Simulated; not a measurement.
# Ga4Os4, r2SCAN with spin-orbit coupling: a self-consistent calculation at fixed positions

Program: an electronic-structure code (development build), plane waves with its own PAW datasets. The cell is a known structure type with other elements put in, then strained and with its atoms displaced. It was generated, and needn't be a real material.

## Input

Lengths are in Å, energies in eV and positions fractional. Keys for the starting density, mixing and convergence are left out.

```yaml
crystal:
  lattice:
    - [4.860459, -0.025286, -0.028037]
    - [-0.025286, 4.824679, 0.09359]
    - [-0.028037, 0.09359, 4.888934]
  atoms:
    - { symbol: Ga, position: [0.839625, 0.852657, 0.854657] }
    - { symbol: Ga, position: [0.660076, 0.161162, 0.348435] }
    - { symbol: Ga, position: [0.343354, 0.663393, 0.15754] }
    - { symbol: Ga, position: [0.154356, 0.337524, 0.654844] }
    - { symbol: Os, position: [0.155278, 0.140193, 0.142319], spin: 2, spin_axis: [-0.00573, 0.01914, 0.9998] }
    - { symbol: Os, position: [0.356486, 0.864357, 0.628], spin: 2, spin_axis: [-0.00573, 0.01914, 0.9998] }
    - { symbol: Os, position: [0.636979, 0.353144, 0.86733], spin: 2, spin_axis: [-0.00573, 0.01914, 0.9998] }
    - { symbol: Os, position: [0.850333, 0.64179, 0.359322], spin: 2, spin_axis: [-0.00573, 0.01914, 0.9998] }
kpoints:
  mp_grid: { grid: [4, 4, 4], shift: [0.5, 0.0, 0.5] }
magnetization:
  noncollinear: true
  spin_orbit: true
scf:
  occupations: { method: fermi_dirac }
hamiltonian:
  pseudopotentials: { kind: paw_fr }
  xc: r2scan
basis:
  ecutwfc: 500
```

## Result

- Free energy: -60642.4382 eV per cell, -7580.3048 eV per atom (its zero depends on the PAW datasets)
- Energy extrapolated to zero smearing: -60642.3513 eV per cell
- Valence electrons: 116
- k-points at the start of the run: 64
- Spin: spinor wavefunctions, with every site's spin moment under 0.01 μB

Electrons near each atom are the smooth valence density's integral over a sphere (radii in Å: Ga 1.40, Os 1.40). The spheres may overlap, only waves up to 11 Å⁻¹ are summed, and the values aren't ionic charges.

| Atom | Electrons |
|---|---|
| Ga 1 | 12.56 |
| Ga 2 | 12.71 |
| Ga 3 | 12.63 |
| Ga 4 | 12.63 |
| Os 5 | 14.99 |
| Os 6 | 14.97 |
| Os 7 | 14.94 |
| Os 8 | 14.96 |

Long-wave Fourier components of the smooth valence density, as its integral over the cell times exp(-iG·r), in electrons:

| h k l | d, Å | Re | Im |
|---|---|---|---|
| 0 0 1 | 4.886 | -0.19 | -1.55 |
| 1 0 0 | 4.860 | -1.45 | -0.23 |
| 0 1 0 | 4.822 | 1.79 | -1.00 |
| 0 1 1 | 3.500 | 1.47 | -1.72 |
| 1 0 -1 | 3.465 | -0.03 | 2.01 |
| 1 -1 0 | 3.440 | 0.22 | -3.14 |
| 1 0 1 | 3.427 | -0.30 | -0.78 |
| 1 1 0 | 3.406 | -0.29 | -2.86 |
| 0 1 -1 | 3.368 | -1.41 | -2.63 |
| 1 -1 -1 | 2.861 | 16.4 | -4.63 |
| 1 1 1 | 2.820 | 13.1 | -2.53 |
| 1 1 -1 | 2.769 | 15.0 | 6.23 |
| 1 -1 1 | 2.767 | 13.6 | 4.31 |
| 0 0 2 | 2.443 | -14.6 | 0.50 |

This state isn't known to be the ground state.
